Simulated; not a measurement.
# O4Cl2Cd2Bi2, a composed functional: a self-consistent calculation at fixed positions

Program: an electronic-structure code (development build), plane waves with its own PAW datasets. The cell is a known structure type with other elements put in, at an estimated volume, with no exact symmetry. It was generated, and needn't be a real material.

## Input

Lengths are in Å, energies in eV and positions fractional. Keys for the starting density, mixing and convergence are left out.

```yaml
crystal:
  lattice:
    - [7.78050022, 0.01252249, 0.01008145]
    - [0.00683209, 4.25148381, -0.00366909]
    - [-1.23392825, -0.00725985, 6.09828485]
  atoms:
    - { symbol: O, position: [0.861314, 0.2504, 0.501062] }
    - { symbol: O, position: [0.130056, 0.761535, 0.494263] }
    - { symbol: O, position: [0.42066, 0.293077, 0.570446] }
    - { symbol: O, position: [0.607376, 0.735768, 0.440473] }
    - { symbol: Cl, position: [0.822346, 0.727754, 0.03162] }
    - { symbol: Cl, position: [0.147421, 0.27706, 0.939147] }
    - { symbol: Cd, position: [0.908308, 0.701867, 0.661431] }
    - { symbol: Cd, position: [0.074858, 0.270062, 0.319736] }
    - { symbol: Bi, position: [0.595758, 0.220139, 0.304996] }
    - { symbol: Bi, position: [0.401938, 0.757546, 0.690196] }
kpoints:
  mp_grid: { grid: [3, 4, 3], shift: [0.5, 0.0, 0.0] }
magnetization:
  spin_polarized: false
scf:
  occupations: { method: fermi_dirac }
  lower_state_search: "off"
hamiltonian:
  pseudopotentials: { kind: paw }
  xc: { exchange: pbe, correlation: lda }
basis:
  ecutwfc: 420
```

## Result

- Free energy: -46106.0456 eV per cell, -4610.6046 eV per atom (its zero depends on the PAW datasets)
- Energy extrapolated to zero smearing: -46106.0456 eV per cell
- Valence electrons: 108
- k-points at the start of the run: 19
- Spin: not polarised

Electrons near each atom are the smooth valence density's integral over a sphere (radii in Å: O 0.95, Cl 1.28, Cd 1.40, Bi 1.40). The spheres may overlap, only waves up to 11 Å⁻¹ are summed, and the values aren't ionic charges.

| Atom | Electrons |
|---|---|
| O 1 | 5.66 |
| O 2 | 5.62 |
| O 3 | 5.66 |
| O 4 | 5.64 |
| Cl 5 | 6.25 |
| Cl 6 | 6.24 |
| Cd 7 | 18.68 |
| Cd 8 | 18.59 |
| Bi 9 | 12.68 |
| Bi 10 | 12.67 |

Long-wave Fourier components of the smooth valence density, as its integral over the cell times exp(-iG·r), in electrons:

| h k l | d, Å | Re | Im |
|---|---|---|---|
| 1 0 0 | 7.628 | 15.2 | 3.25 |
| 0 0 1 | 6.100 | -36.0 | 0.14 |
| 1 0 -1 | 5.301 | -3.07 | -0.37 |
| 1 0 1 | 4.363 | 0.57 | -2.86 |
| 0 1 0 | 4.252 | -7.42 | -0.24 |
| 2 0 0 | 3.814 | 20.5 | 0.14 |
| 1 1 0 | 3.718 | -15.8 | -2.19 |
| 1 -1 0 | 3.709 | 3.30 | 0.72 |
| 2 0 -1 | 3.565 | 24.9 | 0.17 |
| 0 1 -1 | 3.491 | 37.7 | 2.18 |
| 0 1 1 | 3.485 | -32.9 | -5.28 |
| 1 1 -1 | 3.322 | 1.86 | 0.50 |
| 1 -1 -1 | 3.311 | -6.34 | 1.58 |
| 0 0 2 | 3.050 | -5.35 | -1.16 |

This state isn't known to be the ground state.
